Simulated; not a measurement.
# HAgCs2Cl6, PBE: a self-consistent calculation at fixed positions

Program: an electronic-structure code (development build), plane waves with its own PAW datasets. The cell is a known structure type with other elements put in, then strained and with its atoms displaced. It was generated, and needn't be a real material.

## Input

Lengths are in Å, energies in eV and positions fractional. Keys for the starting density, mixing and convergence are left out.

```yaml
crystal:
  lattice:
    - [-0.010098, 5.350064, 5.292443]
    - [5.334647, 0.022425, 5.25992]
    - [5.378071, 5.360964, -0.020998]
  atoms:
    - { symbol: H, position: [0.994838, 0.001, 0.002565] }
    - { symbol: Ag, position: [0.502527, 0.503324, 0.498178] }
    - { symbol: Cs, position: [0.744092, 0.740818, 0.753042] }
    - { symbol: Cs, position: [0.249027, 0.240996, 0.253435] }
    - { symbol: Cl, position: [0.745637, 0.750884, 0.253869] }
    - { symbol: Cl, position: [0.254658, 0.24003, 0.751076] }
    - { symbol: Cl, position: [0.25388, 0.744167, 0.764149] }
    - { symbol: Cl, position: [0.747605, 0.243879, 0.255383] }
    - { symbol: Cl, position: [0.740869, 0.250685, 0.756629] }
    - { symbol: Cl, position: [0.246678, 0.762622, 0.238098] }
kpoints:
  mp_grid: { grid: [3, 3, 3], shift: [0.5, 0.0, 0.5] }
magnetization:
  spin_polarized: false
scf:
  occupations: { method: fermi_dirac }
  lower_state_search: "off"
hamiltonian:
  pseudopotentials: { kind: paw }
  xc: pbe
basis:
  ecutwfc: 420
```

## Result

- Free energy: -25431.8177 eV per cell, -2543.1818 eV per atom (its zero depends on the PAW datasets)
- Energy extrapolated to zero smearing: -25431.7043 eV per cell
- Valence electrons: 80
- k-points at the start of the run: 14
- Spin: not polarised

Electrons near each atom are the smooth valence density's integral over a sphere (radii in Å: H 0.66, Ag 1.40, Cs 1.40, Cl 1.28). The spheres may overlap, only waves up to 11 Å⁻¹ are summed, and the values aren't ionic charges.

| Atom | Electrons |
|---|---|
| H 1 | 0.33 |
| Ag 2 | 17.73 |
| Cs 3 | 6.68 |
| Cs 4 | 6.68 |
| Cl 5 | 6.08 |
| Cl 6 | 6.06 |
| Cl 7 | 6.06 |
| Cl 8 | 6.06 |
| Cl 9 | 6.07 |
| Cl 10 | 6.06 |

Long-wave Fourier components of the smooth valence density, as its integral over the cell times exp(-iG·r), in electrons:

| h k l | d, Å | Re | Im |
|---|---|---|---|
| 0 0 1 | 6.184 | -15.2 | -0.20 |
| 1 0 0 | 6.168 | -17.1 | 0.28 |
| 1 1 1 | 6.152 | -15.1 | 0.43 |
| 0 1 0 | 6.117 | -15.2 | 0.33 |
| 0 1 1 | 5.361 | 16.2 | -0.49 |
| 1 0 1 | 5.344 | 16.2 | -1.65 |
| 1 1 0 | 5.287 | 16.2 | -1.51 |
| 1 1 2 | 3.797 | 14.5 | 0.64 |
| 1 0 -1 | 3.783 | 14.4 | -0.45 |
| 1 -1 0 | 3.773 | 14.4 | -0.84 |
| 2 1 1 | 3.763 | 14.3 | -0.76 |
| 0 1 -1 | 3.754 | 14.3 | 1.23 |
| 1 2 1 | 3.745 | 14.3 | -0.37 |
| 0 1 2 | 3.242 | -12.9 | -0.02 |

This state isn't known to be the ground state.
